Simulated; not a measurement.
# Zn4Pd2O8, r2SCAN: a self-consistent calculation at fixed positions

Program: an electronic-structure code (development build), plane waves with its own PAW datasets. The cell is a slab in vacuum. It was generated, and needn't be a real material.

## Input

Lengths are in Å, energies in eV and positions fractional. Keys for the starting density, mixing and convergence are left out.

```yaml
crystal:
  lattice:
    - [6.143939, 0.0, 0.0]
    - [3.104601, 5.367658, 0.0]
    - [0.0, 0.0, 18.73075398]
  atoms:
    - { symbol: Zn, position: [0.523422, 0.527827, 0.3953713] }
    - { symbol: Zn, position: [0.539139, 0.046325, 0.40122984] }
    - { symbol: Zn, position: [0.014544, 0.57787, 0.40136046] }
    - { symbol: Zn, position: [0.707941, 0.691864, 0.52278057] }
    - { symbol: Pd, position: [0.042739, 0.022327, 0.48819724] }
    - { symbol: Pd, position: [0.356366, 0.373989, 0.56257304] }
    - { symbol: O, position: [0.538515, 0.561427, 0.59603266] }
    - { symbol: O, position: [0.846159, 0.388962, 0.46041458] }
    - { symbol: O, position: [0.039924, 0.536893, 0.59318677] }
    - { symbol: O, position: [0.052634, 0.060366, 0.6046287] }
    - { symbol: O, position: [0.543542, 0.050379, 0.59663389] }
    - { symbol: O, position: [0.865028, 0.874787, 0.46268333] }
    - { symbol: O, position: [0.38927, 0.37289, 0.46300386] }
    - { symbol: O, position: [0.375899, 0.876166, 0.46404976] }
kpoints:
  mp_grid: { grid: [4, 4, 1], shift: [0.0, 0.0, 0.0] }
magnetization:
  spin_polarized: false
scf:
  occupations: { method: fermi_dirac }
hamiltonian:
  pseudopotentials: { kind: paw }
  xc: r2scan
basis:
  ecutwfc: 500
efield:
  axis: 3
  dipole_correction: true
```

## Result

- Free energy: -31799.6271 eV per cell, -2271.4019 eV per atom (its zero depends on the PAW datasets)
- Energy extrapolated to zero smearing: -31799.4416 eV per cell
- Valence electrons: 132
- k-points at the start of the run: 10
- Spin: not polarised

Electrons near each atom are the smooth valence density's integral over a sphere (radii in Å: Zn 1.40, Pd 1.40, O 0.95). The spheres may overlap, only waves up to 11 Å⁻¹ are summed, and the values aren't ionic charges.

| Atom | Electrons |
|---|---|
| Zn 1 | 11.16 |
| Zn 2 | 11.15 |
| Zn 3 | 11.15 |
| Zn 4 | 11.38 |
| Pd 5 | 17.80 |
| Pd 6 | 17.95 |
| O 7 | 5.38 |
| O 8 | 5.63 |
| O 9 | 5.54 |
| O 10 | 5.20 |
| O 11 | 5.44 |
| O 12 | 5.77 |
| O 13 | 5.69 |
| O 14 | 5.69 |

Long-wave Fourier components of the smooth valence density, as its integral over the cell times exp(-iG·r), in electrons:

| h k l | d, Å | Re | Im |
|---|---|---|---|
| 0 0 1 | 18.731 | -117 | -5.50 |
| 0 0 2 | 9.365 | 78.6 | 8.43 |
| 0 0 3 | 6.244 | -32.0 | -8.07 |
| 0 1 0 | 5.368 | -9.14 | 0.32 |
| 1 1 0 | 5.346 | -4.22 | 9.34 |
| 1 0 0 | 5.318 | -8.93 | -1.90 |
| 0 1 1 | 5.160 | 11.5 | 0.03 |
| 0 1 -1 | 5.160 | 1.42 | -1.04 |
| 1 1 1 | 5.141 | 2.84 | -6.18 |
| 1 1 -1 | 5.141 | 2.90 | -8.13 |
| 1 0 1 | 5.116 | 11.3 | 3.00 |
| 1 0 -1 | 5.116 | 0.92 | 0.20 |
| 0 0 4 | 4.683 | -6.03 | 5.62 |
| 0 1 2 | 4.657 | -7.69 | 2.13 |

This state isn't known to be the ground state.
